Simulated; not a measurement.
# F12W4Ni4, PBE: a self-consistent calculation at fixed positions

Program: an electronic-structure code (development build), plane waves with its own PAW datasets. The cell is a slab in vacuum. It was generated, and needn't be a real material.

## Input

Lengths are in Å, energies in eV and positions fractional. Keys for the starting density, mixing and convergence are left out.

```yaml
crystal:
  lattice:
    - [5.412318, 0.0, 0.0]
    - [-2.782111, -5.240131, 0.0]
    - [0.0, 0.0, 21.274538]
  atoms:
    - { symbol: F, position: [0.391372, 0.773514, 0.078237] }
    - { symbol: F, position: [0.020982, 0.058727, 0.288347] }
    - { symbol: F, position: [0.967308, 0.855244, 0.140763] }
    - { symbol: F, position: [0.612329, 0.146181, 0.34687] }
    - { symbol: F, position: [0.909137, 0.688306, 0.009555] }
    - { symbol: F, position: [0.537406, 0.964437, 0.220469] }
    - { symbol: F, position: [0.171352, 0.552964, 0.168158] }
    - { symbol: F, position: [0.801864, 0.828518, 0.378213] }
    - { symbol: F, position: [0.585737, 0.469176, 0.106028] }
    - { symbol: F, position: [0.222078, 0.754619, 0.315718] }
    - { symbol: F, position: [0.02347, 0.369785, 0.026154] }
    - { symbol: F, position: [0.656742, 0.64116, 0.232123] }
    - { symbol: W, position: [0.969191, 0.562888, 0.093572] }
    - { symbol: W, position: [0.608595, 0.834188, 0.301487] }
    - { symbol: W, position: [0.580649, 0.772722, 0.151502] }
    - { symbol: W, position: [0.212086, 0.061488, 0.358777] }
    - { symbol: Ni, position: [0.256125, 0.120347, 0.047967] }
    - { symbol: Ni, position: [0.891486, 0.404815, 0.256408] }
    - { symbol: Ni, position: [0.30618, 0.208549, 0.195679] }
    - { symbol: Ni, position: [0.931391, 0.497668, 0.40457] }
kpoints:
  mp_grid: { grid: [4, 4, 1], shift: [0.0, 0.0, 0.0] }
magnetization:
  spin_polarized: false
scf:
  occupations: { method: fermi_dirac }
  lower_state_search: "off"
hamiltonian:
  pseudopotentials: { kind: paw }
  xc: pbe
basis:
  ecutwfc: 420
```

## Result

- Free energy: -74569.3024 eV per cell, -3728.4651 eV per atom (its zero depends on the PAW datasets)
- Energy extrapolated to zero smearing: -74568.7145 eV per cell
- Valence electrons: 212
- k-points at the start of the run: 10
- Spin: not polarised

Electrons near each atom are the smooth valence density's integral over a sphere (radii in Å: F 0.96, W 1.40, Ni 1.38). The spheres may overlap, only waves up to 11 Å⁻¹ are summed, and the values aren't ionic charges.

| Atom | Electrons |
|---|---|
| F 1 | 6.83 |
| F 2 | 6.88 |
| F 3 | 6.83 |
| F 4 | 6.76 |
| F 5 | 6.67 |
| F 6 | 6.82 |
| F 7 | 6.82 |
| F 8 | 6.79 |
| F 9 | 6.82 |
| F 10 | 6.79 |
| F 11 | 6.70 |
| F 12 | 6.82 |
| W 13 | 13.04 |
| W 14 | 13.06 |
| W 15 | 13.27 |
| W 16 | 12.77 |
| Ni 17 | 16.90 |
| Ni 18 | 17.07 |
| Ni 19 | 17.07 |
| Ni 20 | 16.94 |

Long-wave Fourier components of the smooth valence density, as its integral over the cell times exp(-iG·r), in electrons:

| h k l | d, Å | Re | Im |
|---|---|---|---|
| 0 0 1 | 21.274 | 35.8 | -151 |
| 0 0 2 | 10.637 | -34.6 | -17.4 |
| 0 0 3 | 7.091 | 22.4 | -25.7 |
| 0 0 4 | 5.319 | -13.6 | -21.1 |
| 0 1 0 | 5.240 | -5.76 | 8.53 |
| 0 1 1 | 5.088 | 1.00 | 1.44 |
| 0 1 -1 | 5.088 | -11.7 | 2.08 |
| 1 -1 0 | 4.837 | -5.79 | -21.6 |
| 1 0 0 | 4.780 | 21.6 | -3.36 |
| 1 -1 1 | 4.717 | 8.41 | -2.63 |
| 1 -1 -1 | 4.717 | 21.7 | -10.9 |
| 0 1 2 | 4.701 | -6.34 | 11.0 |
| 0 1 -2 | 4.701 | -13.7 | -10.8 |
| 1 0 1 | 4.664 | -1.88 | -25.9 |

This state isn't known to be the ground state.
